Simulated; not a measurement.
# ILu, PBE: a self-consistent calculation at fixed positions

Program: an electronic-structure code (development build), plane waves with its own PAW datasets. The system is an isolated atom, molecule or cluster in a periodic box.

## Input

Lengths are in Å, energies in eV and positions fractional. Keys for the starting density, mixing and convergence are left out.

```yaml
crystal:
  lattice:
    - [13.70433, 0.0, 0.0]
    - [0.0, 13.70433, 0.0]
    - [0.0, 0.0, 13.70433]
  atoms:
    - { symbol: I, position: [0.5, 0.5, 0.317575899], spin: 0.39 }
    - { symbol: Lu, position: [0.5, 0.5, 0.682424101], spin: 1.48 }
kpoints:
  mp_grid: { grid: [1, 1, 1], shift: [0.0, 0.0, 0.0] }
magnetization:
  spin_polarized: true
scf:
  occupations: { method: gaussian, width: 0.1702 }
hamiltonian:
  pseudopotentials: { kind: paw }
  xc: pbe
basis:
  ecutwfc: 420
```

## Result

- Free energy: -22241.5716 eV per cell, -11120.7858 eV per atom (its zero depends on the PAW datasets)
- Energy extrapolated to zero smearing: -22241.5255 eV per cell
- Valence electrons: 42
- k-points at the start of the run: 1 (the crystal's symmetry wasn't imposed)
- Spin: collinear
- Total spin moment of the cell: about 0.0 μB

Electrons near each atom are the smooth valence density's integral over a sphere (radii in Å: I 1.40, Lu 1.40). The spheres may overlap, only waves up to 11 Å⁻¹ are summed, and the values aren't ionic charges. The spin moments are the program's own, from other spheres that don't overlap.

| Atom | Electrons | Spin moment, μB |
|---|---|---|
| I 1 | 15.01 | -0.24 |
| Lu 2 | 22.49 | 0.25 |

Long-wave Fourier components of the smooth valence density, as its integral over the cell times exp(-iG·r), in electrons:

| h k l | d, Å | Re | Im |
|---|---|---|---|
| 0 0 1 | 13.704 | -16.8 | 6.30 |
| 0 1 0 | 13.704 | -40.8 | 0.00 |
| 1 0 0 | 13.704 | -40.8 | 0.00 |
| 0 1 1 | 9.690 | 16.4 | -6.32 |
| 0 1 -1 | 9.690 | 16.4 | 6.32 |
| 1 0 1 | 9.690 | 16.4 | -6.32 |
| 1 0 -1 | 9.690 | 16.4 | 6.32 |
| 1 1 0 | 9.690 | 39.8 | 0.00 |
| 1 -1 0 | 9.690 | 39.8 | 0.00 |
| 1 1 1 | 7.912 | -16.0 | 6.34 |
| 1 1 -1 | 7.912 | -16.0 | -6.34 |
| 1 -1 1 | 7.912 | -16.0 | 6.34 |
| 1 -1 -1 | 7.912 | -16.0 | -6.34 |
| 0 0 2 | 6.852 | -25.0 | -5.16 |

This state isn't known to be the ground state.
